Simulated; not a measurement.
# Ba2O7YCu3, a composed functional: a self-consistent calculation at fixed positions

Program: an electronic-structure code (development build), plane waves with its own PAW datasets. The cell is disordered. It was generated, and needn't be a real material.

## Input

Lengths are in Å, energies in eV and positions fractional. Keys for the starting density, mixing and convergence are left out.

```yaml
crystal:
  lattice:
    - [4.898255, -0.613041, -1.160741]
    - [1.868821, 5.281687, 0.4316]
    - [-0.29811, -0.255713, 6.233111]
  atoms:
    - { symbol: Ba, position: [0.778251, 0.291, 0.312108] }
    - { symbol: Ba, position: [0.111632, 0.730126, 0.512042] }
    - { symbol: O, position: [0.349227, 0.786085, 0.907636] }
    - { symbol: O, position: [0.303952, 0.059406, 0.349463] }
    - { symbol: O, position: [0.081191, 0.927285, 0.999558] }
    - { symbol: "Y", position: [0.643657, 0.950798, 0.743384] }
    - { symbol: O, position: [0.875268, 0.319228, 0.94127] }
    - { symbol: O, position: [0.175456, 0.201045, 0.106296] }
    - { symbol: Cu, position: [0.116499, 0.152794, 0.762606] }
    - { symbol: Cu, position: [0.461616, 0.395873, 0.859924] }
    - { symbol: Cu, position: [0.228842, 0.579455, 0.111717] }
    - { symbol: O, position: [0.85168, 0.894829, 0.126402] }
    - { symbol: O, position: [0.313951, 0.340298, 0.38352] }
kpoints:
  mp_grid: { grid: [4, 3, 3], shift: [0.0, 0.0, 0.5] }
magnetization:
  spin_polarized: false
scf:
  occupations: { method: fermi_dirac, width: 0.0895 }
  lower_state_search: "off"
hamiltonian:
  pseudopotentials: { kind: paw }
  xc: { exchange: rpbe, correlation: lda }
basis:
  ecutwfc: 420
```

## Result

- Free energy: -39950.0384 eV per cell, -3073.0799 eV per atom (its zero depends on the PAW datasets)
- Energy extrapolated to zero smearing: -39949.9463 eV per cell
- Valence electrons: 130
- k-points at the start of the run: 19
- Spin: not polarised

Electrons near each atom are the smooth valence density's integral over a sphere (radii in Å: Ba 1.40, O 0.95, Y 1.40, Cu 1.40). The spheres may overlap, only waves up to 11 Å⁻¹ are summed, and the values aren't ionic charges.

| Atom | Electrons |
|---|---|
| Ba 1 | 7.60 |
| Ba 2 | 7.69 |
| O 3 | 5.73 |
| O 4 | 5.66 |
| O 5 | 5.71 |
| Y 6 | 9.06 |
| O 7 | 5.74 |
| O 8 | 5.68 |
| Cu 9 | 19.12 |
| Cu 10 | 18.84 |
| Cu 11 | 18.94 |
| O 12 | 5.70 |
| O 13 | 5.69 |

Long-wave Fourier components of the smooth valence density, as its integral over the cell times exp(-iG·r), in electrons:

| h k l | d, Å | Re | Im |
|---|---|---|---|
| 0 0 1 | 5.996 | 31.9 | 11.8 |
| 0 1 0 | 5.500 | -1.69 | -19.5 |
| 1 0 0 | 4.781 | 6.36 | -37.4 |
| 1 0 -1 | 4.381 | 2.09 | -3.27 |
| 0 1 1 | 4.220 | 1.76 | 10.7 |
| 1 1 0 | 4.038 | 16.2 | 10.9 |
| 0 1 -1 | 3.905 | -23.3 | -9.99 |
| 1 1 -1 | 3.667 | 1.85 | 4.91 |
| 1 0 1 | 3.314 | -2.46 | -17.1 |
| 1 -1 0 | 3.292 | 18.3 | 9.84 |
| 1 -1 -1 | 3.229 | 5.26 | -8.28 |
| 1 1 1 | 3.103 | 30.4 | 9.76 |
| 0 0 2 | 2.998 | -9.77 | 10.7 |
| 1 0 -2 | 2.935 | 5.84 | 19.6 |

This state isn't known to be the ground state.
